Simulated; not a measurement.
# Se4Cu2Al2, PBE: a self-consistent calculation at fixed positions

Program: an electronic-structure code (development build), plane waves with its own PAW datasets. The cell is strained, with displaced atoms. It was generated, and needn't be a real material.

## Input

Lengths are in Å, energies in eV and positions fractional. Keys for the starting density, mixing and convergence are left out.

```yaml
crystal:
  lattice:
    - [-0.005688, 5.488378, 0.001726]
    - [5.47345, -0.005688, 0.00503]
    - [2.72899, 2.739667, -5.350208]
  atoms:
    - { symbol: Se, position: [0.423217, 0.400947, 0.72755] }
    - { symbol: Se, position: [0.571345, 0.131087, 0.23313] }
    - { symbol: Se, position: [0.869441, 0.938319, 0.737239] }
    - { symbol: Se, position: [0.103207, 0.608618, 0.298047] }
    - { symbol: Cu, position: [0.970039, 0.009206, 0.009148] }
    - { symbol: Cu, position: [0.775601, 0.267613, 0.511817] }
    - { symbol: Al, position: [0.453465, 0.518947, 0.044782] }
    - { symbol: Al, position: [0.251541, 0.841682, 0.455877] }
kpoints:
  mp_grid: { grid: [4, 4, 4], shift: [0.5, 0.0, 0.5] }
magnetization:
  spin_polarized: false
scf:
  occupations: { method: fermi_dirac }
  lower_state_search: "off"
hamiltonian:
  pseudopotentials: { kind: paw }
  xc: pbe
basis:
  ecutwfc: 420
```

## Result

- Free energy: -36201.8121 eV per cell, -4525.2265 eV per atom (its zero depends on the PAW datasets)
- Energy extrapolated to zero smearing: -36201.8120 eV per cell
- Valence electrons: 108
- k-points at the start of the run: 32
- Spin: not polarised

Electrons near each atom are the smooth valence density's integral over a sphere (radii in Å: Se 1.40, Cu 1.40, Al 1.40). The spheres may overlap, only waves up to 11 Å⁻¹ are summed, and the values aren't ionic charges.

| Atom | Electrons |
|---|---|
| Se 1 | 15.20 |
| Se 2 | 15.58 |
| Se 3 | 15.57 |
| Se 4 | 15.63 |
| Cu 5 | 18.63 |
| Cu 6 | 19.43 |
| Al 7 | 2.47 |
| Al 8 | 2.99 |

Long-wave Fourier components of the smooth valence density, as the integral over the cell of the density times exp(-iG·r), in electrons:

| h k l | d, Å | Re | Im |
|---|---|---|---|
| 0 0 1 | 5.354 | -5.75 | -0.01 |
| 1 0 0 | 4.885 | 13.7 | 19.2 |
| 1 0 1 | 4.883 | 1.74 | -10.5 |
| 0 1 0 | 4.877 | 14.7 | -20.6 |
| 0 1 1 | 4.870 | 23.8 | 13.4 |
| 1 -1 0 | 3.880 | -0.76 | 3.04 |
| 1 1 1 | 3.872 | 1.09 | 18.5 |
| 1 -1 1 | 3.143 | 22.5 | 43.3 |
| 1 -1 -1 | 3.140 | 37.5 | -37.6 |
| 1 1 0 | 3.140 | 33.0 | 39.9 |
| 1 1 2 | 3.135 | 26.7 | -48.4 |
| 1 0 -1 | 2.993 | 14.4 | -7.68 |
| 0 1 -1 | 2.992 | 17.2 | 9.88 |
| 1 0 2 | 2.991 | 27.8 | 20.9 |

This state isn't known to be the ground state.
